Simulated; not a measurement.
# Cu2Ag2Se2, HSE06: a self-consistent calculation at fixed positions

Program: an electronic-structure code (development build), plane waves with its own PAW datasets. The cell is a known structure type with other elements put in, then strained and with its atoms displaced. It was generated, and needn't be a real material.

## Input

Lengths are in Å, energies in eV and positions fractional. Keys for the starting density, mixing and convergence are left out.

```yaml
crystal:
  lattice:
    - [2.129422, 3.629022, -0.093655]
    - [1.943485, -3.514964, 0.044937]
    - [0.095625, 0.166867, -8.677552]
  atoms:
    - { symbol: Cu, position: [0.427073, 0.55713, 0.755244], spin: 1.0 }
    - { symbol: Cu, position: [0.567356, 0.430302, 0.244442], spin: 1.0 }
    - { symbol: Ag, position: [0.985784, 0.002292, 0.502942], spin: 0.0 }
    - { symbol: Ag, position: [0.01121, 0.983489, 0.005363], spin: 0.0 }
    - { symbol: Se, position: [0.79884, 0.227153, 0.745462], spin: 0.0 }
    - { symbol: Se, position: [0.206349, 0.78431, 0.252814], spin: 0.0 }
kpoints:
  mp_grid: { grid: [3, 3, 1], shift: [0, 0, 0] }
magnetization:
  spin_polarized: true
scf:
  occupations: { method: fermi_dirac }
hamiltonian:
  pseudopotentials: { kind: paw }
  xc: hse06
basis:
  ecutwfc: 420
```

## Result

The hybrid ran on the mesh above. Its free energy and density were then corrected to a 5×5×2 mesh, by adding the change that a PBE run showed between the two meshes.

- Free energy: -39377.9280 eV per cell, -6562.9880 eV per atom (its zero depends on the PAW datasets)
- Valence electrons: 108
- k-points at the start of the run: 5
- Spin: collinear, with every site's spin moment under 0.01 μB

Electrons near each atom are the smooth valence density's integral over a sphere (radii in Å: Cu 1.40, Ag 1.40, Se 1.40). The spheres may overlap, only waves up to 11 Å⁻¹ are summed, and the values aren't ionic charges.

| Atom | Electrons |
|---|---|
| Cu 1 | 18.66 |
| Cu 2 | 18.70 |
| Ag 3 | 18.00 |
| Ag 4 | 17.92 |
| Se 5 | 15.20 |
| Se 6 | 15.23 |

Long-wave Fourier components of the smooth valence density, as the integral over the cell of the density times exp(-iG·r), in electrons:

| h k l | d, Å | Re | Im |
|---|---|---|---|
| 0 0 1 | 8.671 | 0.53 | -0.27 |
| 0 0 2 | 4.336 | -28.5 | -1.97 |
| 1 0 0 | 3.618 | 6.87 | -0.35 |
| 1 -1 0 | 3.566 | 27.3 | -1.86 |
| 0 1 0 | 3.455 | 3.40 | -0.05 |
| 1 0 1 | 3.385 | -10.4 | -1.93 |
| 1 -1 1 | 3.343 | -32.3 | -3.76 |
| 1 0 -1 | 3.294 | 8.07 | -2.65 |
| 1 -1 -1 | 3.255 | 34.0 | -3.88 |
| 0 1 -1 | 3.210 | -11.7 | 3.11 |
| 0 1 1 | 3.210 | 9.55 | 0.17 |
| 0 0 3 | 2.890 | -1.51 | -0.56 |
| 1 0 2 | 2.831 | 45.6 | -0.49 |
| 1 -1 2 | 2.807 | 22.3 | -1.12 |

This state isn't known to be the ground state.
